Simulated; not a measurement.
# I6Tl2Pb2, a composed functional: a self-consistent calculation at fixed positions

Program: an electronic-structure code (development build), plane waves with its own PAW datasets. The cell matches entry 7221381 of the Crystallography Open Database, at 0.995 times its volume per atom.

## Input

Lengths are in Å, energies in eV and positions fractional. Keys for the starting density, mixing and convergence are left out.

```yaml
crystal:
  lattice:
    - [4.617589, 0.0, 0.0]
    - [2.308795, -7.430575, 0.0]
    - [0.0, 0.0, -11.838001]
  atoms:
    - { symbol: I, position: [0.9224, 0.1552, 0.75] }
    - { symbol: I, position: [0.0776, 0.8448, 0.25] }
    - { symbol: Tl, position: [0.2489, 0.5022, 0.75] }
    - { symbol: Tl, position: [0.7511, 0.4978, 0.25] }
    - { symbol: I, position: [0.6436, 0.7128, 0.9435] }
    - { symbol: I, position: [0.3564, 0.2872, 0.4435] }
    - { symbol: I, position: [0.3564, 0.2872, 0.0565] }
    - { symbol: I, position: [0.6436, 0.7128, 0.5565] }
    - { symbol: Pb, position: [0.0, 0.0, 0.0] }
    - { symbol: Pb, position: [0.0, 0.0, 0.5] }
kpoints:
  mp_grid: { grid: [4, 3, 2], shift: [0.5, 0.5, 0.0] }
magnetization:
  spin_polarized: false
scf:
  occupations: { method: fermi_dirac }
  lower_state_search: "off"
hamiltonian:
  pseudopotentials: { kind: paw }
  xc: { exchange: r2scan, correlation: pbe }
basis:
  ecutwfc: 500
```

## Result

- Free energy: -91924.9051 eV per cell, -9192.4905 eV per atom (its zero depends on the PAW datasets)
- Energy extrapolated to zero smearing: -91924.9051 eV per cell
- Valence electrons: 156
- k-points at the start of the run: 12
- Spin: not polarised

Electrons near each atom are the smooth valence density's integral over a sphere (radii in Å: I 1.40, Tl 1.40, Pb 1.40). The spheres may overlap, only waves up to 11 Å⁻¹ are summed, and the values aren't ionic charges.

| Atom | Electrons |
|---|---|
| I 1 | 15.12 |
| I 2 | 15.12 |
| Tl 3 | 11.12 |
| Tl 4 | 11.12 |
| I 5 | 15.10 |
| I 6 | 15.10 |
| I 7 | 15.10 |
| I 8 | 15.10 |
| Pb 9 | 11.79 |
| Pb 10 | 11.79 |

Long-wave Fourier components of the smooth valence density, as its integral over the cell times exp(-iG·r), in electrons:

| h k l | d, Å | Re | Im |
|---|---|---|---|
| 0 1 0 | 7.431 | 4.68 | 0.00 |
| 0 1 1 | 6.293 | 4.21 | 0.00 |
| 0 1 -1 | 6.293 | -4.21 | 0.00 |
| 0 0 2 | 5.919 | 16.6 | 0.00 |
| 0 1 2 | 4.630 | 15.1 | 0.00 |
| 0 1 -2 | 4.630 | 15.1 | 0.00 |
| 1 0 0 | 4.410 | 10.6 | 0.00 |
| 1 1 0 | 4.410 | 10.6 | 0.00 |
| 1 1 1 | 4.132 | 7.73 | 0.00 |
| 1 1 -1 | 4.132 | -7.73 | 0.00 |
| 1 0 1 | 4.132 | -7.73 | 0.00 |
| 1 0 -1 | 4.132 | 7.73 | 0.00 |
| 0 2 0 | 3.715 | -16.8 | 0.00 |
| 0 2 1 | 3.545 | 29.0 | 0.00 |

This state isn't known to be the ground state.
